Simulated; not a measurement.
# B2Os3Lu, r2SCAN: a self-consistent calculation at fixed positions

Program: an electronic-structure code (development build), plane waves with its own PAW datasets. The cell is strained, with displaced atoms. It was generated, and needn't be a real material.

## Input

Lengths are in Å, energies in eV and positions fractional. Keys for the starting density, mixing and convergence are left out.

```yaml
crystal:
  lattice:
    - [5.44256, -0.011803, -0.038724]
    - [-2.731502, 4.708056, 0.031716]
    - [-0.02175, 0.008013, 3.043228]
  atoms:
    - { symbol: B, position: [0.367015, 0.699116, 0.992871] }
    - { symbol: B, position: [0.689504, 0.350176, 0.998] }
    - { symbol: Os, position: [0.521461, 0.012599, 0.485419] }
    - { symbol: Os, position: [0.486608, 0.508213, 0.475988] }
    - { symbol: Os, position: [0.02427, 0.521547, 0.531561] }
    - { symbol: Lu, position: [0.001371, 0.979004, 0.02234] }
kpoints:
  mp_grid: { grid: [4, 4, 6], shift: [0.5, 0.5, 0.5] }
magnetization:
  spin_polarized: false
scf:
  occupations: { method: fermi_dirac, width: 0.0104 }
  lower_state_search: "off"
hamiltonian:
  pseudopotentials: { kind: paw }
  xc: r2scan
basis:
  ecutwfc: 500
```

## Result

- Free energy: -49251.4542 eV per cell, -8208.5757 eV per atom (its zero depends on the PAW datasets)
- Energy extrapolated to zero smearing: -49251.4537 eV per cell
- Valence electrons: 79
- k-points at the start of the run: 48
- Spin: not polarised

Electrons near each atom are the smooth valence density's integral over a sphere (radii in Å: B 1.15, Os 1.40, Lu 1.40). The spheres may overlap, only waves up to 11 Å⁻¹ are summed, and the values aren't ionic charges.

| Atom | Electrons |
|---|---|
| B 1 | 3.58 |
| B 2 | 3.25 |
| Os 3 | 15.37 |
| Os 4 | 15.32 |
| Os 5 | 15.32 |
| Lu 6 | 22.99 |

Long-wave Fourier components of the smooth valence density, as its integral over the cell times exp(-iG·r), in electrons:

| h k l | d, Å | Re | Im |
|---|---|---|---|
| 1 -1 0 | 4.719 | 5.88 | -0.27 |
| 0 1 0 | 4.702 | 6.37 | 4.45 |
| 1 0 0 | 4.702 | 6.17 | -1.06 |
| 0 0 1 | 3.043 | -7.37 | -2.77 |
| 1 -2 0 | 2.721 | 9.61 | -4.85 |
| 2 -1 0 | 2.721 | 10.1 | -4.86 |
| 1 1 0 | 2.711 | 10.4 | 5.55 |
| 1 -1 -1 | 2.575 | 21.9 | 0.47 |
| 1 0 -1 | 2.566 | 21.6 | -0.32 |
| 0 1 1 | 2.561 | 21.6 | -1.85 |
| 0 1 -1 | 2.549 | 21.4 | 4.59 |
| 1 0 1 | 2.543 | 21.9 | 1.90 |
| 1 -1 1 | 2.540 | 21.3 | -7.76 |
| 2 -2 0 | 2.360 | 33.0 | -3.13 |

This state isn't known to be the ground state.
